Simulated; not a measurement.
# S6Ag2Cl2Bi4, r2SCAN: a self-consistent calculation at fixed positions

Program: an electronic-structure code (development build), plane waves with its own PAW datasets. The cell is disordered. It was generated, and needn't be a real material.

## Input

Lengths are in Å, energies in eV and positions fractional. Keys for the starting density, mixing and convergence are left out.

```yaml
crystal:
  lattice:
    - [7.087624, 0.457198, 0.162117]
    - [-0.767859, 7.885459, -0.626813]
    - [-0.754974, -0.155834, 6.108402]
  atoms:
    - { symbol: S, position: [0.193597, 0.983638, 0.942046] }
    - { symbol: S, position: [0.941257, 0.417103, 0.608876] }
    - { symbol: Ag, position: [0.416007, 0.320484, 0.861288] }
    - { symbol: Ag, position: [0.558055, 0.873809, 0.153398] }
    - { symbol: S, position: [0.95683, 0.714962, 0.010604] }
    - { symbol: S, position: [0.849292, 0.079887, 0.447858] }
    - { symbol: S, position: [0.638446, 0.636941, 0.6904] }
    - { symbol: S, position: [0.283962, 0.665648, 0.838452] }
    - { symbol: Cl, position: [0.876867, 0.747521, 0.424583] }
    - { symbol: Cl, position: [0.807643, 0.002403, 0.849714] }
    - { symbol: Bi, position: [0.260205, 0.031093, 0.476148] }
    - { symbol: Bi, position: [0.558423, 0.32945, 0.377194] }
    - { symbol: Bi, position: [0.255004, 0.625417, 0.35079] }
    - { symbol: Bi, position: [0.010869, 0.287516, 0.12695] }
kpoints:
  mp_grid: { grid: [3, 3, 3], shift: [0.0, 0.5, 0.5] }
magnetization:
  spin_polarized: false
scf:
  occupations: { method: fermi_dirac }
  lower_state_search: "off"
hamiltonian:
  pseudopotentials: { kind: paw }
  xc: r2scan
basis:
  ecutwfc: 500
```

## Result

- Free energy: -72447.7601 eV per cell, -5174.8400 eV per atom (its zero depends on the PAW datasets)
- Energy extrapolated to zero smearing: -72447.6230 eV per cell
- Valence electrons: 148
- k-points at the start of the run: 14
- Spin: not polarised

Electrons near each atom are the smooth valence density's integral over a sphere (radii in Å: S 1.32, Ag 1.40, Cl 1.28, Bi 1.40). The spheres may overlap, only waves up to 11 Å⁻¹ are summed, and the values aren't ionic charges.

| Atom | Electrons |
|---|---|
| S 1 | 5.05 |
| S 2 | 5.01 |
| Ag 3 | 17.82 |
| Ag 4 | 17.80 |
| S 5 | 5.00 |
| S 6 | 5.05 |
| S 7 | 4.98 |
| S 8 | 5.04 |
| Cl 9 | 6.16 |
| Cl 10 | 6.18 |
| Bi 11 | 12.64 |
| Bi 12 | 12.68 |
| Bi 13 | 12.65 |
| Bi 14 | 12.58 |

Long-wave Fourier components of the smooth valence density, as its integral over the cell times exp(-iG·r), in electrons:

| h k l | d, Å | Re | Im |
|---|---|---|---|
| 0 1 0 | 7.907 | 3.27 | -5.85 |
| 1 0 0 | 7.061 | -15.0 | -13.1 |
| 0 0 1 | 6.097 | 0.81 | -16.5 |
| 1 -1 0 | 5.386 | 4.36 | 3.10 |
| 1 1 0 | 5.155 | -2.56 | 6.97 |
| 0 1 -1 | 5.068 | -5.44 | 4.62 |
| 1 0 -1 | 4.875 | -4.95 | 1.61 |
| 0 1 1 | 4.620 | 12.2 | -7.81 |
| 1 0 1 | 4.392 | -0.82 | 1.28 |
| 1 1 -1 | 4.237 | -3.16 | -2.26 |
| 1 -1 -1 | 4.067 | -12.9 | -0.87 |
| 1 -1 1 | 4.007 | 20.5 | 36.7 |
| 0 2 0 | 3.953 | -12.8 | 17.5 |
| 1 1 1 | 3.692 | -23.2 | 7.49 |

This state isn't known to be the ground state.
